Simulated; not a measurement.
# Sc4Si3O14, r2SCAN: a self-consistent calculation at fixed positions

Program: an electronic-structure code (development build), plane waves with its own PAW datasets. The cell is a crystal's, with a point defect. It was generated, and needn't be a real material.

## Input

Lengths are in Å, energies in eV and positions fractional. Keys for the starting density, mixing and convergence are left out.

```yaml
crystal:
  lattice:
    - [3.332754, 4.334036, -0.007599]
    - [3.380762, -4.370741, -0.073965]
    - [2.318664, -0.083459, -9.489849]
  atoms:
    - { symbol: Sc, position: [0.292658, 0.711845, 0.250182] }
    - { symbol: Sc, position: [0.307171, 0.725683, 0.736134] }
    - { symbol: Sc, position: [0.692559, 0.280346, 0.25243] }
    - { symbol: Sc, position: [0.72163, 0.308996, 0.757533] }
    - { symbol: Si, position: [0.23009, 0.235859, 0.037642] }
    - { symbol: Si, position: [0.24408, 0.229972, 0.527459] }
    - { symbol: Si, position: [0.760631, 0.766264, 0.471978] }
    - { symbol: O, position: [0.990518, 0.016859, 0.981232] }
    - { symbol: O, position: [0.000529, 0.989161, 0.499994] }
    - { symbol: O, position: [0.398545, 0.419397, 0.377527] }
    - { symbol: O, position: [0.401056, 0.399785, 0.876902] }
    - { symbol: O, position: [0.587821, 0.597881, 0.118996] }
    - { symbol: O, position: [0.598926, 0.596373, 0.616456] }
    - { symbol: O, position: [0.402357, 0.093323, 0.134481] }
    - { symbol: O, position: [0.396496, 0.0975, 0.63822] }
    - { symbol: O, position: [0.89924, 0.618847, 0.356101] }
    - { symbol: O, position: [0.906489, 0.592739, 0.870253] }
    - { symbol: O, position: [0.595149, 0.897035, 0.373577] }
    - { symbol: O, position: [0.622568, 0.898492, 0.868513] }
    - { symbol: O, position: [0.095695, 0.413197, 0.132769] }
    - { symbol: O, position: [0.098273, 0.394624, 0.64119] }
kpoints:
  mp_grid: { grid: [4, 4, 2], shift: [0.0, 0.0, 0.5] }
magnetization:
  spin_polarized: false
scf:
  occupations: { method: fermi_dirac }
  lower_state_search: "off"
hamiltonian:
  pseudopotentials: { kind: paw }
  xc: r2scan
total_charge: 1
basis:
  ecutwfc: 500
```

## Result

- Free energy: -18461.4596 eV per cell, -879.1171 eV per atom (its zero depends on the PAW datasets)
- Energy extrapolated to zero smearing: -18461.1859 eV per cell
- Valence electrons: 139
- k-points at the start of the run: 16
- Spin: not polarised

Electrons near each atom are the smooth valence density's integral over a sphere (radii in Å: Sc 1.40, Si 1.40, O 0.95). The spheres may overlap, only waves up to 11 Å⁻¹ are summed, and the values aren't ionic charges.

| Atom | Electrons |
|---|---|
| Sc 1 | 9.54 |
| Sc 2 | 9.48 |
| Sc 3 | 9.38 |
| Sc 4 | 9.49 |
| Si 5 | 6.02 |
| Si 6 | 6.17 |
| Si 7 | 7.15 |
| O 8 | 5.43 |
| O 9 | 5.92 |
| O 10 | 5.85 |
| O 11 | 5.71 |
| O 12 | 5.34 |
| O 13 | 5.91 |
| O 14 | 5.81 |
| O 15 | 5.84 |
| O 16 | 5.76 |
| O 17 | 5.35 |
| O 18 | 5.85 |
| O 19 | 5.30 |
| O 20 | 5.75 |
| O 21 | 5.73 |

Long-wave Fourier components of the smooth valence density, as its integral over the cell times exp(-iG·r), in electrons:

| h k l | d, Å | Re | Im |
|---|---|---|---|
| 0 0 1 | 9.460 | -3.50 | -0.14 |
| 0 1 0 | 5.227 | -14.6 | -0.79 |
| 1 0 0 | 5.192 | -15.7 | -1.83 |
| 0 1 1 | 5.043 | 0.62 | -4.50 |
| 1 0 1 | 4.966 | 0.49 | 1.16 |
| 0 0 2 | 4.730 | -20.3 | -0.06 |
| 1 -1 0 | 4.352 | -2.72 | 0.85 |
| 1 0 -1 | 4.226 | 1.58 | -2.06 |
| 0 1 -1 | 4.217 | -2.59 | -4.31 |
| 1 -1 -1 | 3.976 | -2.24 | -0.31 |
| 0 1 2 | 3.941 | 5.28 | -0.07 |
| 1 -1 1 | 3.931 | -2.72 | 1.36 |
| 1 0 2 | 3.883 | 0.65 | 1.44 |
| 1 1 1 | 3.341 | 4.02 | 0.47 |

This state isn't known to be the ground state.
